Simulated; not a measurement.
# Fe3As3Mn3Be2Li2P2, PBE: a self-consistent calculation at fixed positions

Program: an electronic-structure code (development build), plane waves with its own PAW datasets. The cell is a stack of two films. It was generated, and needn't be a real material.

## Input

Lengths are in Å, energies in eV and positions fractional. Keys for the starting density, mixing and convergence are left out.

```yaml
crystal:
  lattice:
    - [3.610777, 0.025616, -0.016689]
    - [-0.043982, -6.121736, -0.094211]
    - [-0.044755, 0.147146, 9.537208]
  atoms:
    - { symbol: Fe, position: [0.644365, 0.05602, 0.200987] }
    - { symbol: Fe, position: [0.647798, 0.566274, 0.500515] }
    - { symbol: Fe, position: [0.667282, 0.436977, 0.072321] }
    - { symbol: As, position: [0.66206, 0.690441, 0.260322] }
    - { symbol: As, position: [0.685088, 0.183385, 0.468765] }
    - { symbol: As, position: [0.118196, 0.177084, 0.078709] }
    - { symbol: Mn, position: [0.182232, 0.882997, 0.406087] }
    - { symbol: Mn, position: [0.147799, 0.392796, 0.30403] }
    - { symbol: Mn, position: [0.203447, 0.781242, 0.077023] }
    - { symbol: Be, position: [0.739892, 0.84941, 0.675407] }
    - { symbol: Be, position: [0.240642, 0.838271, 0.854772] }
    - { symbol: Li, position: [0.25082, 0.474204, 0.684774] }
    - { symbol: Li, position: [0.711723, 0.17427, 0.866848] }
    - { symbol: P, position: [0.224398, 0.07189, 0.675461] }
    - { symbol: P, position: [0.757341, 0.63452, 0.859867] }
kpoints:
  mp_grid: { grid: [5, 3, 2], shift: [0.0, 0.5, 0.5] }
magnetization:
  spin_polarized: false
scf:
  occupations: { method: fermi_dirac }
  lower_state_search: "off"
hamiltonian:
  pseudopotentials: { kind: paw }
  xc: pbe
basis:
  ecutwfc: 420
```

## Result

- Free energy: -41810.1619 eV per cell, -2787.3441 eV per atom (its zero depends on the PAW datasets)
- Energy extrapolated to zero smearing: -41809.7888 eV per cell
- Valence electrons: 158
- k-points at the start of the run: 15
- Spin: not polarised

Electrons near each atom are the smooth valence density's integral over a sphere (radii in Å: Fe 1.40, As 1.40, Mn 1.40, Be 1.31, Li 1.40, P 1.39). The spheres may overlap, only waves up to 11 Å⁻¹ are summed, and the values aren't ionic charges.

| Atom | Electrons |
|---|---|
| Fe 1 | 16.10 |
| Fe 2 | 15.65 |
| Fe 3 | 15.96 |
| As 4 | 14.56 |
| As 5 | 14.13 |
| As 6 | 14.62 |
| Mn 7 | 14.36 |
| Mn 8 | 14.41 |
| Mn 9 | 14.57 |
| Be 10 | 2.06 |
| Be 11 | 2.29 |
| Li 12 | 2.91 |
| Li 13 | 2.89 |
| P 14 | 4.62 |
| P 15 | 4.64 |

Long-wave Fourier components of the smooth valence density, as its integral over the cell times exp(-iG·r), in electrons:

| h k l | d, Å | Re | Im |
|---|---|---|---|
| 0 0 1 | 9.534 | -1.38 | -58.3 |
| 0 1 0 | 6.119 | -3.35 | -1.58 |
| 0 1 -1 | 5.223 | 2.23 | -1.40 |
| 0 1 1 | 5.079 | 1.60 | -5.47 |
| 0 0 2 | 4.767 | 13.8 | -12.4 |
| 0 1 -2 | 3.818 | 0.92 | -3.38 |
| 0 1 2 | 3.705 | -13.0 | -5.82 |
| 1 0 0 | 3.610 | -8.59 | 12.3 |
| 1 0 -1 | 3.387 | 4.58 | -10.6 |
| 1 0 1 | 3.366 | 10.6 | -6.16 |
| 0 0 3 | 3.178 | -11.5 | -24.7 |
| 1 -1 0 | 3.129 | -0.28 | -10.6 |
| 1 1 0 | 3.090 | 15.3 | -18.3 |
| 0 2 0 | 3.059 | -0.87 | -8.55 |

This state isn't known to be the ground state.
